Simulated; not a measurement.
# Sc2V4, PBE: a self-consistent calculation at fixed positions

Program: an electronic-structure code (development build), plane waves with its own PAW datasets. The cell is a known structure type with other elements put in, then strained and with its atoms displaced. It was generated, and needn't be a real material.

## Input

Lengths are in Å, energies in eV and positions fractional. Keys for the starting density, mixing and convergence are left out.

```yaml
crystal:
  lattice:
    - [0.008969, 3.67914, 3.670317]
    - [3.70778, -0.006404, 3.68569]
    - [3.70861, 3.695344, -0.007234]
  atoms:
    - { symbol: Sc, position: [0.045253, 0.987996, 0.991153] }
    - { symbol: Sc, position: [0.204704, 0.311642, 0.207464] }
    - { symbol: V, position: [0.677752, 0.518076, 0.668512] }
    - { symbol: V, position: [0.125232, 0.631234, 0.660532] }
    - { symbol: V, position: [0.546254, 0.674692, 0.115632] }
    - { symbol: V, position: [0.574158, 0.140921, 0.62431] }
kpoints:
  mp_grid: { grid: [4, 4, 4], shift: [0.5, 0.0, 0.0] }
magnetization:
  spin_polarized: false
scf:
  occupations: { method: gaussian, width: 0.1889 }
  lower_state_search: "off"
hamiltonian:
  pseudopotentials: { kind: paw }
  xc: pbe
basis:
  ecutwfc: 420
```

## Result

- Free energy: -15919.0284 eV per cell, -2653.1714 eV per atom (its zero depends on the PAW datasets)
- Energy extrapolated to zero smearing: -15918.9433 eV per cell
- Valence electrons: 74
- k-points at the start of the run: 32
- Spin: not polarised

Electrons near each atom are the smooth valence density's integral over a sphere (radii in Å: Sc 1.40, V 1.40). The spheres may overlap, only waves up to 11 Å⁻¹ are summed, and the values aren't ionic charges.

| Atom | Electrons |
|---|---|
| Sc 1 | 9.79 |
| Sc 2 | 9.74 |
| V 3 | 12.36 |
| V 4 | 12.37 |
| V 5 | 12.38 |
| V 6 | 12.38 |

Long-wave Fourier components of the smooth valence density, as its integral over the cell times exp(-iG·r), in electrons:

| h k l | d, Å | Re | Im |
|---|---|---|---|
| 0 0 1 | 4.272 | 0.24 | 10.7 |
| 0 1 0 | 4.271 | -10.4 | 2.96 |
| 1 1 1 | 4.261 | -6.25 | -8.10 |
| 1 0 0 | 4.247 | -6.23 | -0.63 |
| 0 1 1 | 3.704 | 4.62 | 2.58 |
| 1 0 1 | 3.690 | -4.43 | -5.10 |
| 1 1 0 | 3.682 | 3.14 | -0.31 |
| 1 1 2 | 2.618 | 10.2 | -0.76 |
| 0 1 -1 | 2.614 | 7.31 | 7.61 |
| 1 2 1 | 2.614 | 12.7 | -10.2 |
| 1 -1 0 | 2.611 | 4.53 | -2.69 |
| 1 0 -1 | 2.608 | 11.3 | -4.55 |
| 2 1 1 | 2.598 | 7.51 | 12.7 |
| 1 2 2 | 2.233 | 18.8 | -9.22 |

This state isn't known to be the ground state.
